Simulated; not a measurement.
# Ba2Bi2C6, a composed functional: a self-consistent calculation at fixed positions

Program: an electronic-structure code (development build), plane waves with its own PAW datasets. The cell is a known structure type with other elements put in, then strained and with its atoms displaced. It was generated, and needn't be a real material.

## Input

Lengths are in Å, energies in eV and positions fractional. Keys for the starting density, mixing and convergence are left out.

```yaml
crystal:
  lattice:
    - [2.949112, 3.020047, 4.281856]
    - [2.909812, -3.207794, 4.442742]
    - [3.260527, 3.247433, -4.640562]
  atoms:
    - { symbol: Ba, position: [0.271831, 0.478672, 0.225552] }
    - { symbol: Ba, position: [0.759762, 0.54263, 0.788063] }
    - { symbol: Bi, position: [0.005913, 0.998955, 0.993015] }
    - { symbol: Bi, position: [0.513014, 0.979309, 0.499509] }
    - { symbol: C, position: [0.244845, 0.080032, 0.79782] }
    - { symbol: C, position: [0.749226, 0.934356, 0.230099] }
    - { symbol: C, position: [0.245309, 0.978649, 0.295667] }
    - { symbol: C, position: [0.303943, 0.500857, 0.707538] }
    - { symbol: C, position: [0.750607, 0.005112, 0.6876] }
    - { symbol: C, position: [0.704885, 0.519944, 0.30039] }
kpoints:
  mp_grid: { grid: [4, 4, 4], shift: [0.0, 0.5, 0.0] }
magnetization:
  spin_polarized: false
scf:
  occupations: { method: methfessel_paxton, width: 0.0917 }
  lower_state_search: "off"
hamiltonian:
  pseudopotentials: { kind: paw }
  xc: { exchange: { pbe: 0.9, rpw86: 0.1 }, correlation: vwn5 }
basis:
  ecutwfc: 420
```

## Result

- Free energy: -38560.4458 eV per cell, -3856.0446 eV per atom (its zero depends on the PAW datasets)
- Energy extrapolated to zero smearing: -38560.4460 eV per cell
- Valence electrons: 74
- k-points at the start of the run: 32
- Spin: not polarised

Electrons near each atom are the smooth valence density's integral over a sphere (radii in Å: Ba 1.40, Bi 1.40, C 1.06). The spheres may overlap, only waves up to 11 Å⁻¹ are summed, and the values aren't ionic charges.

| Atom | Electrons |
|---|---|
| Ba 1 | 7.48 |
| Ba 2 | 7.47 |
| Bi 3 | 12.96 |
| Bi 4 | 13.81 |
| C 5 | 3.60 |
| C 6 | 3.57 |
| C 7 | 3.55 |
| C 8 | 3.50 |
| C 9 | 3.74 |
| C 10 | 3.66 |

Long-wave Fourier components of the smooth valence density, as its integral over the cell times exp(-iG·r), in electrons:

| h k l | d, Å | Re | Im |
|---|---|---|---|
| 0 0 1 | 5.230 | -0.20 | 0.16 |
| 0 1 -1 | 5.225 | -2.75 | -2.09 |
| 1 0 0 | 4.982 | -2.28 | 0.61 |
| 1 1 0 | 4.914 | -2.55 | -0.59 |
| 1 1 -1 | 4.450 | 14.7 | 0.46 |
| 1 0 1 | 4.399 | 16.5 | -0.31 |
| 0 1 0 | 4.355 | 15.5 | 2.65 |
| 0 1 -2 | 3.268 | 20.3 | -0.02 |
| 1 0 -1 | 3.130 | 19.3 | -2.49 |
| 1 -1 1 | 3.111 | 18.6 | -2.45 |
| 1 2 -1 | 3.095 | 19.2 | 0.27 |
| 1 1 1 | 3.080 | 16.9 | -1.32 |
| 2 1 0 | 3.006 | 17.1 | -3.34 |
| 1 1 -2 | 2.745 | -7.47 | -0.75 |

This state isn't known to be the ground state.
